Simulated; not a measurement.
# Ir2C2O6, PBE: a self-consistent calculation at fixed positions

Program: an electronic-structure code (development build), plane waves with its own PAW datasets. The cell is a known structure type with other elements put in, then strained and with its atoms displaced. It was generated, and needn't be a real material.

## Input

Lengths are in Å, energies in eV and positions fractional. Keys for the starting density, mixing and convergence are left out.

```yaml
crystal:
  lattice:
    - [4.71744, -0.069267, -0.028706]
    - [-2.418706, 4.084844, 0.100884]
    - [-2.409288, 1.491117, 5.045129]
  atoms:
    - { symbol: Ir, position: [0.044518, 0.005892, 0.010323] }
    - { symbol: Ir, position: [0.519531, 0.489953, 0.522795] }
    - { symbol: C, position: [0.309025, 0.756498, 0.759718] }
    - { symbol: C, position: [0.736539, 0.247199, 0.272935] }
    - { symbol: O, position: [0.957306, 0.45454, 0.766754] }
    - { symbol: O, position: [0.501002, 0.707694, 0.750259] }
    - { symbol: O, position: [0.235756, 0.014215, 0.728896] }
    - { symbol: O, position: [0.053815, 0.531291, 0.25806] }
    - { symbol: O, position: [0.45381, 0.234275, 0.259055] }
    - { symbol: O, position: [0.752297, 0.956607, 0.249518] }
kpoints:
  mp_grid: { grid: [5, 5, 4], shift: [0.5, 0.0, 0.5] }
magnetization:
  spin_polarized: false
scf:
  occupations: { method: methfessel_paxton, width: 0.0709 }
  lower_state_search: "off"
hamiltonian:
  pseudopotentials: { kind: paw }
  xc: pbe
basis:
  ecutwfc: 420
```

## Result

- Free energy: -27762.8739 eV per cell, -2776.2874 eV per atom (its zero depends on the PAW datasets)
- Energy extrapolated to zero smearing: -27762.8739 eV per cell
- Valence electrons: 78
- k-points at the start of the run: 50
- Spin: not polarised

Electrons near each atom are the smooth valence density's integral over a sphere (radii in Å: Ir 1.40, C 1.06, O 0.95). The spheres may overlap, only waves up to 11 Å⁻¹ are summed, and the values aren't ionic charges.

| Atom | Electrons |
|---|---|
| Ir 1 | 16.12 |
| Ir 2 | 16.24 |
| C 3 | 6.16 |
| C 4 | 5.10 |
| O 5 | 5.80 |
| O 6 | 6.34 |
| O 7 | 5.91 |
| O 8 | 5.84 |
| O 9 | 6.03 |
| O 10 | 5.73 |

Long-wave Fourier components of the smooth valence density, as its integral over the cell times exp(-iG·r), in electrons:

| h k l | d, Å | Re | Im |
|---|---|---|---|
| 0 0 1 | 4.998 | -0.81 | 1.02 |
| 1 -1 -1 | 4.011 | 0.00 | -0.57 |
| 1 0 0 | 3.897 | -1.14 | -3.36 |
| 0 1 0 | 3.865 | -0.53 | -0.91 |
| 0 1 1 | 3.626 | 11.8 | -2.94 |
| 1 -1 0 | 3.568 | 12.4 | -3.63 |
| 1 0 -1 | 3.529 | 12.9 | -1.36 |
| 1 -1 -2 | 2.819 | 27.2 | 0.87 |
| 1 0 1 | 2.759 | 25.8 | -5.39 |
| 0 1 -1 | 2.694 | 25.0 | 3.86 |
| 0 0 2 | 2.499 | -9.88 | -2.08 |
| 0 1 2 | 2.460 | 1.41 | -2.10 |
| 1 0 -2 | 2.392 | 1.85 | -1.72 |
| 1 -1 1 | 2.391 | -0.41 | 0.79 |

This state isn't known to be the ground state.
